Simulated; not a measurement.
# Li2Pt2, PBE: a self-consistent calculation at fixed positions

Program: an electronic-structure code (development build), plane waves with its own PAW datasets. The cell is strained, with displaced atoms. It was generated, and needn't be a real material.

## Input

Lengths are in Å, energies in eV and positions fractional. Keys for the starting density, mixing and convergence are left out.

```yaml
crystal:
  lattice:
    - [4.06678, 2.338647, -0.002467]
    - [-1.354094, 2.33605, -0.013807]
    - [0.008784, -0.019626, 4.196758]
  atoms:
    - { symbol: Li, position: [0.157721, 0.507777, 0.489213] }
    - { symbol: Li, position: [0.671693, 0.981895, 0.490611] }
    - { symbol: Pt, position: [0.015054, 0.022926, 0.005367] }
    - { symbol: Pt, position: [0.493026, 0.520818, 0.993415] }
kpoints:
  mp_grid: { grid: [4, 7, 4], shift: [0.0, 0.0, 0.5] }
magnetization:
  spin_polarized: false
scf:
  occupations: { method: fermi_dirac }
  lower_state_search: "off"
hamiltonian:
  pseudopotentials: { kind: paw }
  xc: pbe
basis:
  ecutwfc: 420
```

## Result

- Free energy: -25457.7083 eV per cell, -6364.4271 eV per atom (its zero depends on the PAW datasets)
- Energy extrapolated to zero smearing: -25457.6911 eV per cell
- Valence electrons: 42
- k-points at the start of the run: 56
- Spin: not polarised

Electrons near each atom are the smooth valence density's integral over a sphere (radii in Å: Li 1.40, Pt 1.40). The spheres may overlap, only waves up to 11 Å⁻¹ are summed, and the values aren't ionic charges.

| Atom | Electrons |
|---|---|
| Li 1 | 3.23 |
| Li 2 | 3.14 |
| Pt 3 | 17.15 |
| Pt 4 | 17.14 |

Long-wave Fourier components of the smooth valence density, as its integral over the cell times exp(-iG·r), in electrons:

| h k l | d, Å | Re | Im |
|---|---|---|---|
| 1 0 0 | 4.691 | 0.12 | -1.89 |
| 0 0 1 | 4.197 | 23.0 | -0.19 |
| 1 0 -1 | 3.129 | -0.15 | -0.76 |
| 1 0 1 | 3.126 | -0.20 | -2.51 |
| 0 1 0 | 2.700 | -0.03 | 0.16 |
| 2 0 0 | 2.346 | 14.6 | -3.71 |
| 1 -1 0 | 2.344 | 14.6 | 4.70 |
| 1 1 0 | 2.337 | 14.2 | 0.14 |
| 0 1 -1 | 2.281 | 0.06 | 0.21 |
| 0 1 1 | 2.260 | -0.07 | -0.92 |
| 0 0 2 | 2.098 | 16.4 | 0.48 |
| 1 -1 1 | 2.053 | 14.8 | -1.01 |
| 1 1 -1 | 2.050 | 14.6 | -4.85 |
| 2 0 -1 | 2.048 | 14.8 | 1.84 |

This state isn't known to be the ground state.
